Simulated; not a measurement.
# Cu4S2O10, PBE +U: a self-consistent calculation at fixed positions

Program: an electronic-structure code (development build), plane waves with its own PAW datasets. The cell is strained, with displaced atoms. It was generated, and needn't be a real material.

## Input

Lengths are in Å, energies in eV and positions fractional. Keys for the starting density, mixing and convergence are left out.

```yaml
crystal:
  lattice:
    - [4.776275, 3.165518, -0.040331]
    - [4.829276, -3.244111, 0.011405]
    - [-0.567202, -3.146951, -6.287453]
  atoms:
    - { symbol: Cu, position: [0.501035, 0.990559, 0.982812], spin: 1.0 }
    - { symbol: Cu, position: [0.004344, 0.515614, 0.00018], spin: 1.0 }
    - { symbol: Cu, position: [0.833079, 0.095518, 0.778824], spin: -1.0 }
    - { symbol: Cu, position: [0.1329, 0.925117, 0.214326], spin: -1.0 }
    - { symbol: S, position: [0.281907, 0.608179, 0.666531] }
    - { symbol: S, position: [0.700257, 0.393623, 0.302014] }
    - { symbol: O, position: [0.499582, 0.711016, 0.78562] }
    - { symbol: O, position: [0.531568, 0.282971, 0.247983] }
    - { symbol: O, position: [0.850607, 0.281746, 0.558342] }
    - { symbol: O, position: [0.158452, 0.707183, 0.463126] }
    - { symbol: O, position: [0.13268, 0.140538, 0.983847] }
    - { symbol: O, position: [0.855977, 0.855043, 0.019858] }
    - { symbol: O, position: [0.418374, 0.283699, 0.742988] }
    - { symbol: O, position: [0.949484, 0.32031, 0.251314] }
    - { symbol: O, position: [0.592043, 0.686274, 0.257577] }
    - { symbol: O, position: [0.047405, 0.647906, 0.753877] }
kpoints:
  mp_grid: { grid: [4, 4, 3], shift: [0.5, 0.5, 0.5] }
magnetization:
  spin_polarized: true
scf:
  occupations: { method: fermi_dirac }
hamiltonian:
  pseudopotentials: { kind: paw }
  xc: pbe
  hubbard:
    projectors: all-electron-ortho-atomic
    sites: [{ species: Cu, l: d, u_eff: 6.32 }]
basis:
  ecutwfc: 420
```

## Result

- Free energy: -33960.8616 eV per cell, -2122.5539 eV per atom (its zero depends on the PAW datasets)
- Energy extrapolated to zero smearing: -33960.8604 eV per cell
- Valence electrons: 148
- k-points at the start of the run: 24
- Spin: collinear
- Total spin moment of the cell: about 0.0 μB

Electrons near each atom are the smooth valence density's integral over a sphere (radii in Å: Cu 1.40, S 1.32, O 0.95). The spheres may overlap, only waves up to 11 Å⁻¹ are summed, and the values aren't ionic charges. The spin moments are the program's own, from other spheres that don't overlap.

| Atom | Electrons | Spin moment, μB |
|---|---|---|
| Cu 1 | 19.06 | 0.65 |
| Cu 2 | 18.84 | 0.66 |
| Cu 3 | 19.08 | -0.64 |
| Cu 4 | 18.94 | -0.59 |
| S 5 | 9.35 | 0.00 |
| S 6 | 10.03 | 0.00 |
| O 7 | 5.66 | 0.01 |
| O 8 | 6.08 | 0.00 |
| O 9 | 5.85 | -0.03 |
| O 10 | 6.26 | 0.00 |
| O 11 | 5.68 | -0.09 |
| O 12 | 5.78 | -0.01 |
| O 13 | 5.77 | 0.00 |
| O 14 | 5.91 | 0.00 |
| O 15 | 5.89 | 0.01 |
| O 16 | 5.81 | 0.03 |

Long-wave Fourier components of the smooth valence density, as its integral over the cell times exp(-iG·r), in electrons:

| h k l | d, Å | Re | Im |
|---|---|---|---|
| 0 0 1 | 6.314 | 39.6 | 2.24 |
| 0 1 0 | 5.053 | 15.7 | -0.20 |
| 1 0 -1 | 4.942 | 16.5 | 4.43 |
| 0 1 1 | 4.824 | 24.1 | 4.32 |
| 1 0 0 | 4.816 | 21.1 | 3.27 |
| 1 1 0 | 4.783 | 7.09 | 1.91 |
| 1 1 -1 | 3.990 | -13.2 | 4.03 |
| 1 1 1 | 3.657 | -56.4 | -4.62 |
| 0 1 -1 | 3.420 | 7.67 | 2.45 |
| 1 0 -2 | 3.353 | 11.2 | 2.58 |
| 1 0 1 | 3.237 | -7.41 | -3.05 |
| 0 1 2 | 3.212 | -6.08 | 7.85 |
| 1 -1 -1 | 3.204 | 20.0 | 7.23 |
| 0 0 2 | 3.157 | -11.6 | 2.12 |

This state isn't known to be the ground state.
